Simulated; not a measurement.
# MgAlF5, PBE: a self-consistent calculation at fixed positions

Program: an electronic-structure code (development build), plane waves with its own PAW datasets. The cell matches entry 9017774 of the Crystallography Open Database, at 0.997 times its volume per atom.

## Input

Lengths are in Å, energies in eV and positions fractional. Keys for the starting density, mixing and convergence are left out.

```yaml
crystal:
  lattice:
    - [0.0, 0.0, 3.539562]
    - [3.630474, -3.058529, 1.769781]
    - [3.630474, 3.058529, -1.769781]
  atoms:
    - { symbol: Mg, position: [0.0, 0.0, 0.0] }
    - { symbol: Al, position: [0.0, 0.5, 0.5] }
    - { symbol: F, position: [0.0, 0.74, 0.74] }
    - { symbol: F, position: [0.0, 0.26, 0.26] }
    - { symbol: F, position: [0.5, 0.5, 0.5] }
    - { symbol: F, position: [0.71, 0.79, 0.21] }
    - { symbol: F, position: [0.29, 0.21, 0.79] }
kpoints:
  mp_grid: { grid: [6, 4, 4], shift: [0.0, 0.5, 0.5] }
magnetization:
  spin_polarized: false
scf:
  occupations: { method: fermi_dirac }
  lower_state_search: "off"
hamiltonian:
  pseudopotentials: { kind: paw }
  xc: pbe
basis:
  ecutwfc: 420
```

## Result

- Free energy: -6513.5132 eV per cell, -930.5019 eV per atom (its zero depends on the PAW datasets)
- Energy extrapolated to zero smearing: -6513.5132 eV per cell
- Valence electrons: 48
- k-points at the start of the run: 32
- Spin: not polarised

Electrons near each atom are the smooth valence density's integral over a sphere (radii in Å: Mg 1.40, Al 1.40, F 0.96). The spheres may overlap, only waves up to 11 Å⁻¹ are summed, and the values aren't ionic charges.

| Atom | Electrons |
|---|---|
| Mg 1 | 9.52 |
| Al 2 | 5.51 |
| F 3 | 6.83 |
| F 4 | 6.83 |
| F 5 | 6.86 |
| F 6 | 6.80 |
| F 7 | 6.80 |

Long-wave Fourier components of the smooth valence density, as its integral over the cell times exp(-iG·r), in electrons:

| h k l | d, Å | Re | Im |
|---|---|---|---|
| 0 0 1 | 4.678 | 2.89 | 0.00 |
| 0 1 0 | 4.678 | 2.89 | 0.00 |
| 0 1 1 | 3.631 | 14.2 | 0.00 |
| 1 0 -1 | 3.182 | 0.25 | 0.00 |
| 1 1 0 | 3.182 | 0.25 | 0.00 |
| 1 0 0 | 3.064 | 10.4 | 0.00 |
| 1 1 -1 | 3.064 | 10.4 | 0.00 |
| 0 1 -1 | 3.058 | 14.5 | 0.00 |
| 1 0 -2 | 2.341 | -9.91 | 0.00 |
| 1 1 1 | 2.341 | -9.91 | 0.00 |
| 1 2 0 | 2.341 | -9.91 | 0.00 |
| 1 -1 -1 | 2.341 | -9.91 | 0.00 |
| 0 0 2 | 2.339 | -6.41 | 0.00 |
| 0 2 0 | 2.339 | -6.41 | 0.00 |

This state isn't known to be the ground state.
